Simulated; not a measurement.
# CsHgN3O6, r2SCAN with spin-orbit coupling: a self-consistent calculation at fixed positions

Program: an electronic-structure code (development build), plane waves with its own PAW datasets. The cell is a known structure type with other elements put in, at an estimated volume. It was generated, and needn't be a real material.

## Input

Lengths are in Å, energies in eV and positions fractional. Keys for the starting density, mixing and convergence are left out.

```yaml
crystal:
  lattice:
    - [5.421235, 0.0, 0.0]
    - [0.0, 5.421235, 0.0]
    - [0.0, 0.0, 5.421235]
  atoms:
    - { symbol: Cs, position: [0.0, 0.0, 0.0] }
    - { symbol: Hg, position: [0.5, 0.5, 0.5] }
    - { symbol: "N", position: [0.0, 0.5, 0.5] }
    - { symbol: "N", position: [0.5, 0.0, 0.5] }
    - { symbol: "N", position: [0.5, 0.5, 0.0] }
    - { symbol: O, position: [0.0, 0.24, 0.5] }
    - { symbol: O, position: [0.0, 0.76, 0.5] }
    - { symbol: O, position: [0.5, 0.0, 0.24] }
    - { symbol: O, position: [0.5, 0.0, 0.76] }
    - { symbol: O, position: [0.24, 0.5, 0.0] }
    - { symbol: O, position: [0.76, 0.5, 0.0] }
kpoints:
  mp_grid: { grid: [4, 4, 4], shift: [0.0, 0.0, 0.0] }
magnetization:
  noncollinear: true
  spin_orbit: true
scf:
  occupations: { method: fermi_dirac }
hamiltonian:
  pseudopotentials: { kind: paw_fr }
  xc: r2scan
basis:
  ecutwfc: 500
```

## Result

- Free energy: -24016.4418 eV per cell, -2183.3129 eV per atom (its zero depends on the PAW datasets)
- Energy extrapolated to zero smearing: -24016.2069 eV per cell
- Valence electrons: 80
- k-points at the start of the run: 11
- Spin: spinor wavefunctions, with every site's spin moment under 0.01 μB

Electrons near each atom are the smooth valence density's integral over a sphere (radii in Å: Cs 1.40, Hg 1.40, N 1.02, O 0.95). The spheres may overlap, only waves up to 11 Å⁻¹ are summed, and the values aren't ionic charges.

| Atom | Electrons |
|---|---|
| Cs 1 | 6.73 |
| Hg 2 | 18.48 |
| N 3 | 5.02 |
| N 4 | 5.02 |
| N 5 | 5.02 |
| O 6 | 5.56 |
| O 7 | 5.56 |
| O 8 | 5.56 |
| O 9 | 5.56 |
| O 10 | 5.56 |
| O 11 | 5.56 |

Long-wave Fourier components of the smooth valence density, as its integral over the cell times exp(-iG·r), in electrons:

| h k l | d, Å | Re | Im |
|---|---|---|---|
| 0 0 1 | 5.421 | -14.4 | 0.00 |
| 0 1 0 | 5.421 | -14.4 | 0.00 |
| 1 0 0 | 5.421 | -14.4 | 0.00 |
| 0 1 1 | 3.833 | 5.81 | 0.00 |
| 0 1 -1 | 3.833 | 5.81 | 0.00 |
| 1 0 1 | 3.833 | 5.81 | 0.00 |
| 1 0 -1 | 3.833 | 5.81 | 0.00 |
| 1 1 0 | 3.833 | 5.81 | 0.00 |
| 1 -1 0 | 3.833 | 5.81 | 0.00 |
| 1 1 1 | 3.130 | -1.84 | 0.00 |
| 1 1 -1 | 3.130 | -1.84 | 0.00 |
| 1 -1 1 | 3.130 | -1.84 | 0.00 |
| 1 -1 -1 | 3.130 | -1.84 | 0.00 |
| 0 0 2 | 2.711 | 30.0 | 0.00 |

A later search on this cell and these settings reached a state 117 meV per atom lower, so the state above isn't the ground state.
